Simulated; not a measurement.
# Si3O6, BLYP: a self-consistent calculation at fixed positions

Program: an electronic-structure code (development build), plane waves with its own PAW datasets. The cell matches entry 9005032 of the Crystallography Open Database, at 0.973 times its volume per atom.

## Input

Lengths are in Å, energies in eV and positions fractional. Keys for the starting density, mixing and convergence are left out.

```yaml
crystal:
  lattice:
    - [4.95142691, 0.0, 0.0]
    - [-2.47571345, 4.28806215, 0.0]
    - [0.0, 0.0, 5.40520531]
  atoms:
    - { symbol: Si, position: [0.5, 0.0, 0.0] }
    - { symbol: Si, position: [0.5, 0.5, 0.33333] }
    - { symbol: Si, position: [0.0, 0.5, 0.66667] }
    - { symbol: O, position: [0.415, 0.2075, 0.16667] }
    - { symbol: O, position: [0.2075, 0.415, 0.5] }
    - { symbol: O, position: [0.7925, 0.2075, 0.83334] }
    - { symbol: O, position: [0.585, 0.7925, 0.16667] }
    - { symbol: O, position: [0.7925, 0.585, 0.5] }
    - { symbol: O, position: [0.2075, 0.7925, 0.83334] }
kpoints:
  mp_grid: { grid: [4, 4, 4], shift: [0.0, 0.0, 0.0] }
magnetization:
  spin_polarized: false
scf:
  occupations: { method: fermi_dirac }
  lower_state_search: "off"
hamiltonian:
  pseudopotentials: { kind: paw }
  xc: blyp
basis:
  ecutwfc: 420
```

## Result

- Free energy: -5344.7169 eV per cell, -593.8574 eV per atom (its zero depends on the PAW datasets)
- Energy extrapolated to zero smearing: -5344.7169 eV per cell
- Valence electrons: 48
- k-points at the start of the run: 12
- Spin: not polarised

Electrons near each atom are the smooth valence density's integral over a sphere (radii in Å: Si 1.40, O 0.95). The spheres may overlap, only waves up to 11 Å⁻¹ are summed, and the values aren't ionic charges.

| Atom | Electrons |
|---|---|
| Si 1 | 8.16 |
| Si 2 | 8.16 |
| Si 3 | 8.16 |
| O 4 | 6.07 |
| O 5 | 6.07 |
| O 6 | 6.07 |
| O 7 | 6.07 |
| O 8 | 6.07 |
| O 9 | 6.07 |

Long-wave Fourier components of the smooth valence density, as its integral over the cell times exp(-iG·r), in electrons:

| h k l | d, Å | Re | Im |
|---|---|---|---|
| 1 0 0 | 4.288 | -5.29 | 0.00 |
| 0 1 0 | 4.288 | -5.29 | 0.00 |
| 1 -1 0 | 4.288 | -5.29 | 0.00 |
| 1 0 1 | 3.359 | -6.66 | 11.5 |
| 1 0 -1 | 3.359 | -6.66 | -11.5 |
| 0 1 1 | 3.359 | 13.3 | 0.00 |
| 0 1 -1 | 3.359 | 13.3 | 0.00 |
| 1 -1 1 | 3.359 | -6.66 | -11.5 |
| 1 -1 -1 | 3.359 | -6.66 | 11.5 |
| 1 1 0 | 2.476 | -3.76 | 0.00 |
| 2 -1 0 | 2.476 | -3.76 | 0.00 |
| 1 -2 0 | 2.476 | -3.76 | 0.00 |
| 1 0 2 | 2.286 | 3.87 | 6.70 |
| 1 0 -2 | 2.286 | 3.87 | -6.70 |

This state isn't known to be the ground state.
